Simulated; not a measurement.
# Rb2Br6Mn2, HSE06: a self-consistent calculation at fixed positions

Program: an electronic-structure code (development build), plane waves with its own PAW datasets. The cell matches entry 1532234 of the Crystallography Open Database, at 1.004 times its volume per atom.

## Input

Lengths are in Å, energies in eV and positions fractional. Keys for the starting density, mixing and convergence are left out.

```yaml
crystal:
  lattice:
    - [3.736225, 6.47133, 0.0]
    - [-3.736225, 6.47133, 0.0]
    - [0.0, 0.0, 6.552163]
  atoms:
    - { symbol: Rb, position: [0.3333, 0.3334, 0.75] }
    - { symbol: Rb, position: [0.6666, 0.6667, 0.25] }
    - { symbol: Br, position: [0.16, 0.16, 0.25] }
    - { symbol: Br, position: [0.84, 0.32, 0.75] }
    - { symbol: Br, position: [0.68, 0.16, 0.25] }
    - { symbol: Br, position: [0.84, 0.84, 0.75] }
    - { symbol: Br, position: [0.16, 0.68, 0.25] }
    - { symbol: Br, position: [0.32, 0.84, 0.75] }
    - { symbol: Mn, position: [0.0, 0.0, 0.0] }
    - { symbol: Mn, position: [0.0, 0.0, 0.5] }
kpoints:
  mp_grid: { grid: [2, 2, 2], shift: [0, 0, 0] }
magnetization:
  spin_polarized: false
scf:
  occupations: { method: fermi_dirac }
hamiltonian:
  pseudopotentials: { kind: paw }
  xc: hse06
basis:
  ecutwfc: 420
```

## Result

The hybrid ran on the mesh above. Its free energy and density were then corrected to a 3×3×3 mesh, by adding the change that a PBE run showed between the two meshes.

- Free energy: -31052.5785 eV per cell, -3105.2578 eV per atom (its zero depends on the PAW datasets)
- Valence electrons: 90
- k-points at the start of the run: 6
- Spin: not polarised

Electrons near each atom are the smooth valence density's integral over a sphere (radii in Å: Rb 1.40, Br 1.40, Mn 1.40). The spheres may overlap, only waves up to 11 Å⁻¹ are summed, and the values aren't ionic charges.

| Atom | Electrons |
|---|---|
| Rb 1 | 7.43 |
| Rb 2 | 7.43 |
| Br 3 | 6.11 |
| Br 4 | 6.11 |
| Br 5 | 6.11 |
| Br 6 | 6.11 |
| Br 7 | 6.11 |
| Br 8 | 6.11 |
| Mn 9 | 14.04 |
| Mn 10 | 14.04 |

Long-wave Fourier components of the smooth valence density, as its integral over the cell times exp(-iG·r), in electrons:

| h k l | d, Å | Re | Im |
|---|---|---|---|
| 0 1 0 | 6.471 | 27.5 | 0.00 |
| 1 0 0 | 6.471 | 27.5 | 0.00 |
| 1 1 0 | 6.471 | 27.5 | 0.00 |
| 0 1 1 | 4.604 | 2.99 | 0.00 |
| 0 1 -1 | 4.604 | -2.99 | 0.00 |
| 1 0 1 | 4.604 | 2.99 | 0.00 |
| 1 0 -1 | 4.604 | -2.99 | 0.00 |
| 1 1 1 | 4.604 | -2.99 | 0.00 |
| 1 1 -1 | 4.604 | 2.99 | 0.00 |
| 1 -1 0 | 3.736 | 25.5 | 0.01 |
| 1 2 0 | 3.736 | 25.5 | 0.00 |
| 2 1 0 | 3.736 | 25.5 | 0.00 |
| 0 0 2 | 3.276 | -7.75 | 0.00 |
| 0 2 0 | 3.236 | 7.27 | 0.00 |

This state isn't known to be the ground state.
